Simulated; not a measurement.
# Si2Al3Dy2, PBE: a self-consistent calculation at fixed positions

Program: an electronic-structure code (development build), plane waves with its own PAW datasets. The cell matches entry 1535329 of the Crystallography Open Database, at 1.049 times its volume per atom.

## Input

Lengths are in Å, energies in eV and positions fractional. Keys for the starting density, mixing and convergence are left out.

```yaml
crystal:
  lattice:
    - [5.14269381, 2.04385856, 0.0]
    - [5.14269381, -2.04385856, 0.0]
    - [1.26960952, 0.0, -6.55844346]
  atoms:
    - { symbol: Si, position: [0.0933, 0.0933, 0.3604] }
    - { symbol: Si, position: [0.9067, 0.9067, 0.6396] }
    - { symbol: Al, position: [0.3055, 0.3055, 0.8658] }
    - { symbol: Al, position: [0.6945, 0.6945, 0.1342] }
    - { symbol: Dy, position: [0.61961, 0.61961, 0.67754], spin: 5.0 }
    - { symbol: Dy, position: [0.38039, 0.38039, 0.32246], spin: -5.0 }
    - { symbol: Al, position: [0.0, 0.0, 0.0] }
kpoints:
  mp_grid: { grid: [5, 5, 3], shift: [0.5, 0.5, 0.0] }
magnetization:
  spin_polarized: true
scf:
  occupations: { method: fermi_dirac }
hamiltonian:
  pseudopotentials: { kind: paw }
  xc: pbe
basis:
  ecutwfc: 420
```

## Result

- Free energy: -24098.5440 eV per cell, -3442.6491 eV per atom (its zero depends on the PAW datasets)
- Energy extrapolated to zero smearing: -24098.3663 eV per cell
- Valence electrons: 57
- k-points at the start of the run: 24
- Spin: collinear
- Total spin moment of the cell: about 0.0 μB

Electrons near each atom are the smooth valence density's integral over a sphere (radii in Å: Si 1.40, Al 1.40, Dy 1.40). The spheres may overlap, only waves up to 11 Å⁻¹ are summed, and the values aren't ionic charges. The spin moments are the program's own, from other spheres that don't overlap.

| Atom | Electrons | Spin moment, μB |
|---|---|---|
| Si 1 | 3.47 | 0.00 |
| Si 2 | 3.47 | 0.00 |
| Al 3 | 2.05 | 0.00 |
| Al 4 | 2.05 | 0.00 |
| Dy 5 | 17.89 | 4.72 |
| Dy 6 | 17.89 | -4.72 |
| Al 7 | 2.03 | 0.00 |

Long-wave Fourier components of the smooth valence density, as its integral over the cell times exp(-iG·r), in electrons:

| h k l | d, Å | Re | Im |
|---|---|---|---|
| 0 0 1 | 6.558 | -14.6 | 0.00 |
| 1 1 0 | 5.049 | 3.33 | 0.00 |
| 1 1 1 | 4.428 | 21.5 | 0.00 |
| 0 1 0 | 3.789 | -17.9 | 0.00 |
| 1 0 0 | 3.789 | -17.9 | 0.00 |
| 1 1 -1 | 3.677 | -24.0 | 0.00 |
| 0 1 1 | 3.387 | -9.30 | 0.00 |
| 1 0 1 | 3.387 | -9.30 | 0.00 |
| 0 0 2 | 3.279 | -16.3 | 0.00 |
| 0 1 -1 | 3.184 | 23.6 | 0.00 |
| 1 0 -1 | 3.184 | 23.6 | 0.00 |
| 1 1 2 | 3.025 | -19.1 | 0.00 |
| 1 2 0 | 2.598 | 14.3 | 0.00 |
| 2 1 0 | 2.598 | 14.3 | 0.00 |

This state isn't known to be the ground state. An open f shell has many self-consistent states, and a run often ends in a higher one.
